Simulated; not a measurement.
# LiCs2F6In, PBE: a self-consistent calculation at fixed positions

Program: an electronic-structure code (development build), plane waves with its own PAW datasets. The cell is a known structure type with other elements put in, then strained and with its atoms displaced. It was generated, and needn't be a real material.

## Input

Lengths are in Å, energies in eV and positions fractional. Keys for the starting density, mixing and convergence are left out.

```yaml
crystal:
  lattice:
    - [3.216581, 5.645217, 0.104252]
    - [-3.204754, 5.638388, -0.006673]
    - [0.090281, 0.045853, 5.2066]
  atoms:
    - { symbol: Li, position: [0.997191, 0.001152, 0.507047] }
    - { symbol: Cs, position: [0.331165, 0.329471, 0.267629] }
    - { symbol: Cs, position: [0.660847, 0.669476, 0.736638] }
    - { symbol: F, position: [0.13728, 0.132933, 0.757708] }
    - { symbol: F, position: [0.719327, 0.143051, 0.766123] }
    - { symbol: F, position: [0.135119, 0.726743, 0.771688] }
    - { symbol: F, position: [0.272757, 0.864887, 0.236266] }
    - { symbol: F, position: [0.861046, 0.866601, 0.231439] }
    - { symbol: F, position: [0.853911, 0.282424, 0.235621] }
    - { symbol: In, position: [4.0e-05, 0.002341, 0.005464] }
kpoints:
  mp_grid: { grid: [3, 3, 4], shift: [0.5, 0.5, 0.0] }
magnetization:
  spin_polarized: false
scf:
  occupations: { method: fermi_dirac }
  lower_state_search: "off"
hamiltonian:
  pseudopotentials: { kind: paw }
  xc: pbe
basis:
  ecutwfc: 420
```

## Result

- Free energy: -22003.7747 eV per cell, -2200.3775 eV per atom (its zero depends on the PAW datasets)
- Energy extrapolated to zero smearing: -22003.7747 eV per cell
- Valence electrons: 76
- k-points at the start of the run: 19
- Spin: not polarised

Electrons near each atom are the smooth valence density's integral over a sphere (radii in Å: Li 1.40, Cs 1.40, F 0.96, In 1.40). The spheres may overlap, only waves up to 11 Å⁻¹ are summed, and the values aren't ionic charges.

| Atom | Electrons |
|---|---|
| Li 1 | 3.39 |
| Cs 2 | 6.68 |
| Cs 3 | 6.68 |
| F 4 | 6.75 |
| F 5 | 6.73 |
| F 6 | 6.76 |
| F 7 | 6.75 |
| F 8 | 6.76 |
| F 9 | 6.75 |
| In 10 | 12.51 |

Long-wave Fourier components of the smooth valence density, as its integral over the cell times exp(-iG·r), in electrons:

| h k l | d, Å | Re | Im |
|---|---|---|---|
| 1 1 0 | 5.641 | 22.2 | -0.27 |
| 1 0 0 | 5.583 | 21.4 | 0.17 |
| 0 1 0 | 5.575 | 22.1 | -0.33 |
| 0 0 1 | 5.204 | 10.6 | -0.22 |
| 1 0 1 | 3.882 | 7.66 | -0.04 |
| 1 1 1 | 3.858 | 9.98 | 0.47 |
| 0 1 -1 | 3.845 | 9.72 | 0.59 |
| 1 1 -1 | 3.792 | 7.64 | 0.46 |
| 0 1 1 | 3.764 | 7.15 | 0.41 |
| 1 0 -1 | 3.735 | 9.17 | 0.62 |
| 2 1 0 | 3.247 | 8.75 | 0.40 |
| 1 2 0 | 3.243 | 8.93 | -0.15 |
| 1 -1 0 | 3.209 | 8.23 | -0.77 |
| 2 2 0 | 2.821 | -7.24 | -0.48 |

This state isn't known to be the ground state.
